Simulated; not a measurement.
# O6W2, PBE with spin-orbit coupling: a self-consistent calculation at fixed positions

Program: an electronic-structure code (development build), plane waves with its own PAW datasets. The cell is strained, with displaced atoms. It was generated, and needn't be a real material.

## Input

Lengths are in Å, energies in eV and positions fractional. Keys for the starting density, mixing and convergence are left out.

```yaml
crystal:
  lattice:
    - [5.60910624, 0.00751948, -0.00106538]
    - [0.00751948, 5.61118624, -0.00049342]
    - [-0.00071785, -0.00033247, 3.78371656]
  atoms:
    - { symbol: O, position: [0.24863047, 0.27548727, 0.47151278] }
    - { symbol: O, position: [0.75653244, 0.73868248, 0.49616593] }
    - { symbol: W, position: [0.24503446, 0.25221359, 0.93421991], spin: 1, spin_axis: [-0.00019, -9.0e-05, 1.0] }
    - { symbol: W, position: [0.75391196, 0.75056493, 0.09175747], spin: 1, spin_axis: [-0.00019, -9.0e-05, 1.0] }
    - { symbol: O, position: [0.01043781, 0.00144443, 0.99362324] }
    - { symbol: O, position: [0.49529651, 0.99882944, 0.99728554] }
    - { symbol: O, position: [0.50333624, 0.49562094, 0.97818082] }
    - { symbol: O, position: [0.01430645, 0.50326205, 0.98139586] }
kpoints:
  mp_grid: { grid: [3, 3, 5], shift: [0.0, 0.0, 0.0] }
magnetization:
  noncollinear: true
  spin_orbit: true
scf:
  occupations: { method: gaussian, width: 0.1681 }
hamiltonian:
  pseudopotentials: { kind: paw_fr }
  xc: pbe
basis:
  ecutwfc: 420
```

## Result

- Free energy: -24223.2542 eV per cell, -3027.9068 eV per atom (its zero depends on the PAW datasets)
- Energy extrapolated to zero smearing: -24223.2506 eV per cell
- Valence electrons: 64
- k-points at the start of the run: 45
- Spin: spinor wavefunctions, with every site's spin moment under 0.01 μB

Electrons near each atom are the smooth valence density's integral over a sphere (radii in Å: O 0.95, W 1.40). The spheres may overlap, only waves up to 11 Å⁻¹ are summed, and the values aren't ionic charges.

| Atom | Electrons |
|---|---|
| O 1 | 5.85 |
| O 2 | 6.15 |
| W 3 | 13.30 |
| W 4 | 13.78 |
| O 5 | 5.69 |
| O 6 | 5.66 |
| O 7 | 5.66 |
| O 8 | 5.71 |

Long-wave Fourier components of the smooth valence density, as its integral over the cell times exp(-iG·r), in electrons:

| h k l | d, Å | Re | Im |
|---|---|---|---|
| 0 1 0 | 5.611 | -1.41 | -0.07 |
| 1 0 0 | 5.609 | 0.82 | -1.01 |
| 1 1 0 | 3.972 | -28.1 | 0.73 |
| 1 -1 0 | 3.962 | 28.0 | 0.23 |
| 0 0 1 | 3.784 | 25.4 | -0.71 |
| 0 1 -1 | 3.137 | -5.36 | 0.18 |
| 1 0 -1 | 3.137 | -6.30 | -1.29 |
| 0 1 1 | 3.137 | 7.44 | -1.47 |
| 1 0 1 | 3.136 | 6.55 | -1.30 |
| 0 2 0 | 2.806 | -4.31 | 1.02 |
| 2 0 0 | 2.804 | -4.63 | -1.10 |
| 1 1 -1 | 2.740 | -3.09 | -2.43 |
| 1 1 1 | 2.739 | -2.68 | 1.54 |
| 1 -1 -1 | 2.736 | 2.98 | 1.33 |

This state isn't known to be the ground state.
